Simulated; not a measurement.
# Eu2N2Cl2C, PBE: a self-consistent calculation at fixed positions

Program: an electronic-structure code (development build), plane waves with its own PAW datasets. The cell matches entry 1534562 of the Crystallography Open Database, at 0.985 times its volume per atom.

## Input

Lengths are in Å, energies in eV and positions fractional. Keys for the starting density, mixing and convergence are left out.

```yaml
crystal:
  lattice:
    - [0.0, 4.207936, 0.0]
    - [4.785024, -2.103968, 0.0]
    - [1.000189, 0.0, -7.114943]
  atoms:
    - { symbol: Eu, position: [0.31846, 0.63692, 0.26961] }
    - { symbol: Eu, position: [0.68154, 0.36308, 0.73039] }
    - { symbol: "N", position: [0.1163, 0.2326, 0.5527] }
    - { symbol: "N", position: [0.8837, 0.7674, 0.4473] }
    - { symbol: Cl, position: [0.3705, 0.741, 0.8504] }
    - { symbol: Cl, position: [0.6295, 0.259, 0.1496] }
    - { symbol: C, position: [0.0, 0.0, 0.5] }
kpoints:
  mp_grid: { grid: [5, 4, 3], shift: [0.0, 0.0, 0.0] }
magnetization:
  spin_polarized: false
scf:
  occupations: { method: fermi_dirac }
  lower_state_search: "off"
hamiltonian:
  pseudopotentials: { kind: paw }
  xc: pbe
basis:
  ecutwfc: 420
```

## Result

- Free energy: -20707.3553 eV per cell, -2958.1936 eV per atom (its zero depends on the PAW datasets)
- Energy extrapolated to zero smearing: -20706.4508 eV per cell
- Valence electrons: 62
- k-points at the start of the run: 31
- Spin: not polarised

Electrons near each atom are the smooth valence density's integral over a sphere (radii in Å: Eu 1.40, N 1.02, Cl 1.28, C 1.06). The spheres may overlap, only waves up to 11 Å⁻¹ are summed, and the values aren't ionic charges.

| Atom | Electrons |
|---|---|
| Eu 1 | 14.77 |
| Eu 2 | 14.77 |
| N 3 | 5.35 |
| N 4 | 5.35 |
| Cl 5 | 6.25 |
| Cl 6 | 6.25 |
| C 7 | 5.29 |

Long-wave Fourier components of the smooth valence density, as its integral over the cell times exp(-iG·r), in electrons:

| h k l | d, Å | Re | Im |
|---|---|---|---|
| 0 0 1 | 7.115 | -8.83 | 0.00 |
| 0 1 0 | 4.738 | -13.7 | 0.00 |
| 0 1 1 | 4.224 | 11.2 | 0.00 |
| 1 0 0 | 3.846 | -7.38 | 0.00 |
| 1 -1 0 | 3.846 | -7.38 | 0.00 |
| 0 1 -1 | 3.713 | -14.3 | 0.00 |
| 0 0 2 | 3.558 | -15.5 | 0.00 |
| 1 0 1 | 3.466 | -23.3 | 0.00 |
| 1 -1 -1 | 3.466 | -23.3 | 0.00 |
| 1 0 -1 | 3.306 | 2.82 | 0.00 |
| 1 -1 1 | 3.306 | 2.82 | 0.00 |
| 0 1 2 | 3.057 | 0.42 | 0.00 |
| 1 0 2 | 2.688 | 19.3 | 0.00 |
| 1 -1 -2 | 2.688 | 19.3 | 0.00 |

This state isn't known to be the ground state.
